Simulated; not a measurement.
# CsF3Co, r2SCAN +U with spin-orbit coupling: a self-consistent calculation at fixed positions

Program: an electronic-structure code (development build), plane waves with its own PAW datasets. The cell is a known structure type with other elements put in, at an estimated volume. It was generated, and needn't be a real material.

## Input

Lengths are in Å, energies in eV and positions fractional. Keys for the starting density, mixing and convergence are left out.

```yaml
crystal:
  lattice:
    - [4.069679, 0.0, 0.0]
    - [0.0, 4.069679, 0.0]
    - [0.0, 0.0, 4.069679]
  atoms:
    - { symbol: Cs, position: [0.0, 0.0, 0.0] }
    - { symbol: F, position: [0.0, 0.5, 0.5] }
    - { symbol: F, position: [0.5, 0.0, 0.5] }
    - { symbol: F, position: [0.5, 0.5, 0.0] }
    - { symbol: Co, position: [0.5, 0.5, 0.5], spin: 3, spin_axis: [0.0, 0.0, 1.0] }
kpoints:
  mp_grid: { grid: [5, 5, 5], shift: [0.5, 0.5, 0.5] }
magnetization:
  noncollinear: true
  spin_orbit: true
scf:
  occupations: { method: gaussian, width: 0.0515 }
hamiltonian:
  pseudopotentials: { kind: paw_fr }
  xc: r2scan
  hubbard:
    projectors: all-electron-ortho-atomic
    sites: [{ species: Co, l: d, u_eff: 1.89 }]
basis:
  ecutwfc: 500
```

## Result

- Free energy: -13235.8686 eV per cell, -2647.1737 eV per atom (its zero depends on the PAW datasets)
- Energy extrapolated to zero smearing: -13235.8686 eV per cell
- Valence electrons: 47
- k-points at the start of the run: 125 (the crystal's symmetry wasn't imposed)
- Spin: spinor wavefunctions
- Total spin moment of the cell: about (0.0, 0.0, 3.0) μB

Electrons near each atom are the smooth valence density's integral over a sphere (radii in Å: Cs 1.40, F 0.96, Co 1.39). The spheres may overlap, only waves up to 11 Å⁻¹ are summed, and the values aren't ionic charges. The spin moments are the program's own, under a smooth weight round each atom that overlaps its neighbours', so an atom can show some of a neighbour's spin and they needn't add up to the total.

| Atom | Electrons | Spin moment (x, y, z), μB |
|---|---|---|
| Cs 1 | 6.81 | 0.00, 0.00, 0.00 |
| F 2 | 6.79 | 0.00, 0.00, 0.21 |
| F 3 | 6.79 | 0.00, 0.00, 0.21 |
| F 4 | 6.79 | 0.00, 0.00, 0.23 |
| Co 5 | 16.43 | 0.00, 0.00, 2.69 |

Eigenvalues of the Hubbard occupation matrices (spin and orbital together):

- Co 5 3d: 0.04 0.09 0.09 1.00 1.00 1.00 1.00 1.00 1.00 1.00

Long-wave Fourier components of the smooth valence density, as the integral over the cell of the density times exp(-iG·r), in electrons:

| h k l | d, Å | Re | Im |
|---|---|---|---|
| 0 0 1 | 4.070 | -15.3 | 0.00 |
| 0 1 0 | 4.070 | -15.3 | 0.00 |
| 1 0 0 | 4.070 | -15.3 | 0.00 |
| 0 1 1 | 2.878 | 9.49 | 0.00 |
| 0 1 -1 | 2.878 | 9.49 | 0.00 |
| 1 0 1 | 2.878 | 9.49 | 0.00 |
| 1 0 -1 | 2.878 | 9.49 | 0.00 |
| 1 1 0 | 2.878 | 9.51 | 0.00 |
| 1 -1 0 | 2.878 | 9.43 | 0.00 |
| 1 1 1 | 2.350 | 4.72 | 0.00 |
| 1 1 -1 | 2.350 | 4.72 | 0.00 |
| 1 -1 1 | 2.350 | 4.74 | 0.00 |
| 1 -1 -1 | 2.350 | 4.74 | 0.00 |
| 0 0 2 | 2.035 | 22.8 | 0.00 |

A later search on this cell and these settings reached a state 3.6 meV per atom lower, so the state above isn't the ground state.
